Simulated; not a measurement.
# I3CsGe, revPBE with spin-orbit coupling: a self-consistent calculation at fixed positions

Program: an electronic-structure code (development build), plane waves with its own PAW datasets. The cell is strained, with displaced atoms. It was generated, and needn't be a real material.

## Input

Lengths are in Å, energies in eV and positions fractional. Keys for the starting density, mixing and convergence are left out.

```yaml
crystal:
  lattice:
    - [4.400581, 2.472669, 3.567]
    - [-4.265354, 2.22823, 3.573972]
    - [-0.144077, -5.107155, 3.847642]
  atoms:
    - { symbol: I, position: [0.497248, 0.98413, 0.508367] }
    - { symbol: I, position: [0.553487, 0.479343, 0.016993] }
    - { symbol: I, position: [0.996942, 0.500299, 0.491594] }
    - { symbol: Cs, position: [0.992286, 0.018756, 0.014384] }
    - { symbol: Ge, position: [0.545587, 0.529541, 0.527946] }
kpoints:
  mp_grid: { grid: [3, 3, 3], shift: [0.0, 0.5, 0.0] }
magnetization:
  noncollinear: true
  spin_orbit: true
scf:
  occupations: { method: fermi_dirac }
hamiltonian:
  pseudopotentials: { kind: paw_fr }
  xc: revpbe
basis:
  ecutwfc: 420
```

## Result

- Free energy: -32552.5616 eV per cell, -6510.5123 eV per atom (its zero depends on the PAW datasets)
- Energy extrapolated to zero smearing: -32552.5616 eV per cell
- Valence electrons: 74
- k-points at the start of the run: 14
- Spin: spinor wavefunctions, with every site's spin moment under 0.01 μB

Electrons near each atom are the smooth valence density's integral over a sphere (radii in Å: I 1.40, Cs 1.40, Ge 1.40). The spheres may overlap, only waves up to 11 Å⁻¹ are summed, and the values aren't ionic charges.

| Atom | Electrons |
|---|---|
| I 1 | 15.11 |
| I 2 | 15.08 |
| I 3 | 15.08 |
| Cs 4 | 6.68 |
| Ge 5 | 12.44 |

Long-wave Fourier components of the smooth valence density, as its integral over the cell times exp(-iG·r), in electrons:

| h k l | d, Å | Re | Im |
|---|---|---|---|
| 0 0 1 | 6.376 | -20.6 | -0.02 |
| 1 0 0 | 6.180 | -19.4 | 8.77 |
| 0 1 0 | 5.975 | -20.4 | 1.10 |
| 0 1 1 | 4.540 | 2.50 | -5.42 |
| 1 0 1 | 4.466 | 3.42 | -1.04 |
| 1 0 -1 | 4.409 | 3.47 | 3.82 |
| 1 -1 0 | 4.328 | 1.78 | -5.32 |
| 1 1 0 | 4.264 | 1.85 | -9.81 |
| 0 1 -1 | 4.199 | 3.65 | -5.89 |
| 1 -1 -1 | 3.663 | 28.2 | -4.61 |
| 1 1 1 | 3.655 | 30.4 | 3.65 |
| 1 -1 1 | 3.504 | 26.3 | -3.78 |
| 1 1 -1 | 3.443 | 27.6 | 3.46 |
| 0 0 2 | 3.188 | 44.2 | -6.27 |

This state isn't known to be the ground state.
